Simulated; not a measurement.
# F4S4Hg6, PBE: a self-consistent calculation at fixed positions

Program: an electronic-structure code (development build), plane waves with its own PAW datasets. The cell is strained, with displaced atoms. It was generated, and needn't be a real material.

## Input

Lengths are in Å, energies in eV and positions fractional. Keys for the starting density, mixing and convergence are left out.

```yaml
crystal:
  lattice:
    - [-4.136895, 4.157654, 4.10125]
    - [4.176844, -4.172778, 4.156323]
    - [4.115283, 4.151166, -4.116375]
  atoms:
    - { symbol: F, position: [0.087314, 0.094033, 0.10058] }
    - { symbol: F, position: [0.484929, 0.007791, 0.423519] }
    - { symbol: F, position: [0.429694, 0.484905, 0.987922] }
    - { symbol: F, position: [0.004791, 0.418343, 0.512055] }
    - { symbol: S, position: [0.592829, 0.573012, 0.590342] }
    - { symbol: S, position: [0.463834, 0.001235, 0.914221] }
    - { symbol: S, position: [0.953789, 0.530356, 0.003201] }
    - { symbol: S, position: [0.005406, 0.91273, 0.479924] }
    - { symbol: Hg, position: [0.236666, 0.567876, 0.307898] }
    - { symbol: Hg, position: [0.775632, 0.937478, 0.19624] }
    - { symbol: Hg, position: [0.336498, 0.262797, 0.621625] }
    - { symbol: Hg, position: [0.181309, 0.753112, 0.922515] }
    - { symbol: Hg, position: [0.582325, 0.348531, 0.282289] }
    - { symbol: Hg, position: [0.912286, 0.148541, 0.74782] }
kpoints:
  mp_grid: { grid: [3, 3, 3], shift: [0.0, 0.5, 0.5] }
magnetization:
  spin_polarized: false
scf:
  occupations: { method: fermi_dirac }
  lower_state_search: "off"
hamiltonian:
  pseudopotentials: { kind: paw }
  xc: pbe
basis:
  ecutwfc: 420
```

## Result

- Free energy: -89720.3531 eV per cell, -6408.5967 eV per atom (its zero depends on the PAW datasets)
- Energy extrapolated to zero smearing: -89720.3531 eV per cell
- Valence electrons: 172
- k-points at the start of the run: 14
- Spin: not polarised

Electrons near each atom are the smooth valence density's integral over a sphere (radii in Å: F 0.96, S 1.32, Hg 1.40). The spheres may overlap, only waves up to 11 Å⁻¹ are summed, and the values aren't ionic charges.

| Atom | Electrons |
|---|---|
| F 1 | 6.61 |
| F 2 | 6.61 |
| F 3 | 6.63 |
| F 4 | 6.61 |
| S 5 | 5.40 |
| S 6 | 5.35 |
| S 7 | 5.49 |
| S 8 | 5.41 |
| Hg 9 | 18.51 |
| Hg 10 | 18.52 |
| Hg 11 | 18.55 |
| Hg 12 | 18.79 |
| Hg 13 | 18.61 |
| Hg 14 | 18.40 |

Long-wave Fourier components of the smooth valence density, as its integral over the cell times exp(-iG·r), in electrons:

| h k l | d, Å | Re | Im |
|---|---|---|---|
| 1 -1 0 | 5.884 | 4.27 | 13.1 |
| 0 1 0 | 5.879 | -0.89 | -16.7 |
| 0 1 -1 | 5.867 | -3.22 | 15.6 |
| 0 0 1 | 5.854 | -1.83 | -13.8 |
| 1 0 0 | 5.846 | 2.57 | -17.5 |
| 1 0 -1 | 5.823 | -0.80 | -17.0 |
| 1 -1 1 | 4.154 | -6.23 | 2.51 |
| 1 -1 -1 | 4.146 | -10.6 | 0.11 |
| 1 1 -1 | 4.129 | -7.47 | 1.94 |
| 1 -2 1 | 3.403 | -22.0 | -26.6 |
| 1 -2 0 | 3.403 | 15.0 | 36.0 |
| 0 2 -1 | 3.395 | -20.7 | 27.6 |
| 0 1 1 | 3.387 | 19.4 | 30.2 |
| 2 -1 0 | 3.384 | -19.1 | 39.7 |

This state isn't known to be the ground state.
